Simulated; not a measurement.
# Y2C2I2, PBE: a self-consistent calculation at fixed positions

Program: an electronic-structure code (development build), plane waves with its own PAW datasets. The cell is strained, with displaced atoms. It was generated, and needn't be a real material.

## Input

Lengths are in Å, energies in eV and positions fractional. Keys for the starting density, mixing and convergence are left out.

```yaml
crystal:
  lattice:
    - [0.051279, 3.968385, 0.045566]
    - [3.562558, -1.936615, 0.002113]
    - [0.469302, -0.115374, -10.393454]
  atoms:
    - { symbol: "Y", position: [0.136353, 0.303029, 0.868178] }
    - { symbol: "Y", position: [0.837673, 0.711297, 0.125724] }
    - { symbol: C, position: [0.416584, 0.851802, 0.971587] }
    - { symbol: C, position: [0.583723, 0.181729, 0.027098] }
    - { symbol: I, position: [0.162683, 0.350634, 0.335698] }
    - { symbol: I, position: [0.809564, 0.654515, 0.654529] }
kpoints:
  mp_grid: { grid: [5, 5, 2], shift: [0.5, 0.5, 0.0] }
magnetization:
  spin_polarized: false
scf:
  occupations: { method: fermi_dirac }
  lower_state_search: "off"
hamiltonian:
  pseudopotentials: { kind: paw }
  xc: pbe
basis:
  ecutwfc: 420
```

## Result

- Free energy: -23230.0901 eV per cell, -3871.6817 eV per atom (its zero depends on the PAW datasets)
- Energy extrapolated to zero smearing: -23230.0620 eV per cell
- Valence electrons: 64
- k-points at the start of the run: 26
- Spin: not polarised

Electrons near each atom are the smooth valence density's integral over a sphere (radii in Å: Y 1.40, C 1.06, I 1.40). The spheres may overlap, only waves up to 11 Å⁻¹ are summed, and the values aren't ionic charges.

| Atom | Electrons |
|---|---|
| Y 1 | 8.92 |
| Y 2 | 8.99 |
| C 3 | 4.21 |
| C 4 | 4.23 |
| I 5 | 15.13 |
| I 6 | 15.12 |

Long-wave Fourier components of the smooth valence density, as its integral over the cell times exp(-iG·r), in electrons:

| h k l | d, Å | Re | Im |
|---|---|---|---|
| 0 0 1 | 10.394 | 4.12 | -0.24 |
| 0 0 2 | 5.197 | -6.08 | -0.71 |
| 0 1 0 | 3.585 | -14.4 | 0.11 |
| 1 0 0 | 3.511 | 12.6 | 1.50 |
| 0 0 3 | 3.465 | 18.1 | 1.60 |
| 1 -1 0 | 3.432 | 13.1 | 1.52 |
| 0 1 1 | 3.430 | -0.96 | -0.44 |
| 0 1 -1 | 3.349 | 15.0 | -0.72 |
| 1 0 -1 | 3.328 | 4.32 | 0.56 |
| 1 0 1 | 3.325 | -14.2 | -1.41 |
| 1 -1 -1 | 3.296 | -14.3 | -0.75 |
| 1 -1 1 | 3.222 | 3.82 | 0.60 |
| 0 1 2 | 3.006 | 30.6 | 0.77 |
| 1 -1 -2 | 2.916 | 16.6 | 0.91 |

This state isn't known to be the ground state.
